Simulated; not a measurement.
# NaZnTbLuF11, a composed functional: a self-consistent calculation at fixed positions

Program: an electronic-structure code (development build), plane waves with its own PAW datasets. The cell is a crystal's, with a point defect. It was generated, and needn't be a real material.

## Input

Lengths are in Å, energies in eV and positions fractional. Keys for the starting density, mixing and convergence are left out.

```yaml
crystal:
  lattice:
    - [4.698551, 3.448598, 0.007898]
    - [4.6828, -3.427366, -0.016168]
    - [3.547302, -0.016892, -7.210682]
  atoms:
    - { symbol: Na, position: [0.998547, 0.998392, 0.004941] }
    - { symbol: Zn, position: [0.000539, 0.015062, 0.494811] }
    - { symbol: Tb, position: [0.505966, 0.514144, 0.75911] }
    - { symbol: Lu, position: [0.47947, 0.50747, 0.229223] }
    - { symbol: F, position: [0.510817, 0.488199, 0.507551] }
    - { symbol: F, position: [0.34272, 0.672425, 0.99522] }
    - { symbol: F, position: [0.672925, 0.330515, 0.002738] }
    - { symbol: F, position: [0.245412, 0.247441, 0.350181] }
    - { symbol: F, position: [0.744661, 0.761444, 0.651296] }
    - { symbol: F, position: [0.257877, 0.257943, 0.893772] }
    - { symbol: F, position: [0.731099, 0.736595, 0.118124] }
    - { symbol: F, position: [0.228055, 0.812028, 0.680353] }
    - { symbol: F, position: [0.191341, 0.771779, 0.316866] }
    - { symbol: F, position: [0.777973, 0.185063, 0.318333] }
    - { symbol: F, position: [0.810793, 0.220772, 0.686867] }
kpoints:
  mp_grid: { grid: [4, 4, 3], shift: [0.0, 0.5, 0.0] }
magnetization:
  spin_polarized: false
scf:
  occupations: { method: methfessel_paxton, width: 0.1209 }
hamiltonian:
  pseudopotentials: { kind: paw }
  xc: { exchange: r2scan, correlation: pbe }
basis:
  ecutwfc: 500
```

## Result

- Free energy: -38427.0854 eV per cell, -2561.8057 eV per atom (its zero depends on the PAW datasets)
- Energy extrapolated to zero smearing: -38427.0886 eV per cell
- Valence electrons: 142
- k-points at the start of the run: 24
- Spin: not polarised

Electrons near each atom are the smooth valence density's integral over a sphere (radii in Å: Na 1.40, Zn 1.40, Tb 1.40, Lu 1.40, F 0.96). The spheres may overlap, only waves up to 11 Å⁻¹ are summed, and the values aren't ionic charges.

| Atom | Electrons |
|---|---|
| Na 1 | 8.32 |
| Zn 2 | 11.07 |
| Tb 3 | 17.04 |
| Lu 4 | 23.20 |
| F 5 | 6.76 |
| F 6 | 6.81 |
| F 7 | 6.76 |
| F 8 | 6.75 |
| F 9 | 6.72 |
| F 10 | 6.68 |
| F 11 | 6.73 |
| F 12 | 6.75 |
| F 13 | 6.77 |
| F 14 | 6.70 |
| F 15 | 6.73 |

Long-wave Fourier components of the smooth valence density, as its integral over the cell times exp(-iG·r), in electrons:

| h k l | d, Å | Re | Im |
|---|---|---|---|
| 0 0 1 | 7.207 | -0.51 | -6.42 |
| 1 0 0 | 5.343 | -26.0 | -1.44 |
| 0 1 0 | 5.306 | -24.6 | 1.10 |
| 0 1 1 | 5.006 | -11.3 | 6.89 |
| 1 0 1 | 5.002 | -14.1 | 4.24 |
| 1 1 1 | 4.633 | 2.44 | -5.74 |
| 1 1 0 | 4.207 | 68.7 | -2.22 |
| 1 0 -1 | 3.818 | -4.45 | -4.93 |
| 0 1 -1 | 3.789 | -6.96 | -4.33 |
| 1 1 2 | 3.647 | -15.3 | -4.77 |
| 0 0 2 | 3.604 | -14.7 | -3.58 |
| 0 1 2 | 3.475 | 52.2 | -0.11 |
| 1 0 2 | 3.462 | 51.5 | 6.22 |
| 1 -1 0 | 3.438 | 49.4 | 5.55 |

This state isn't known to be the ground state.
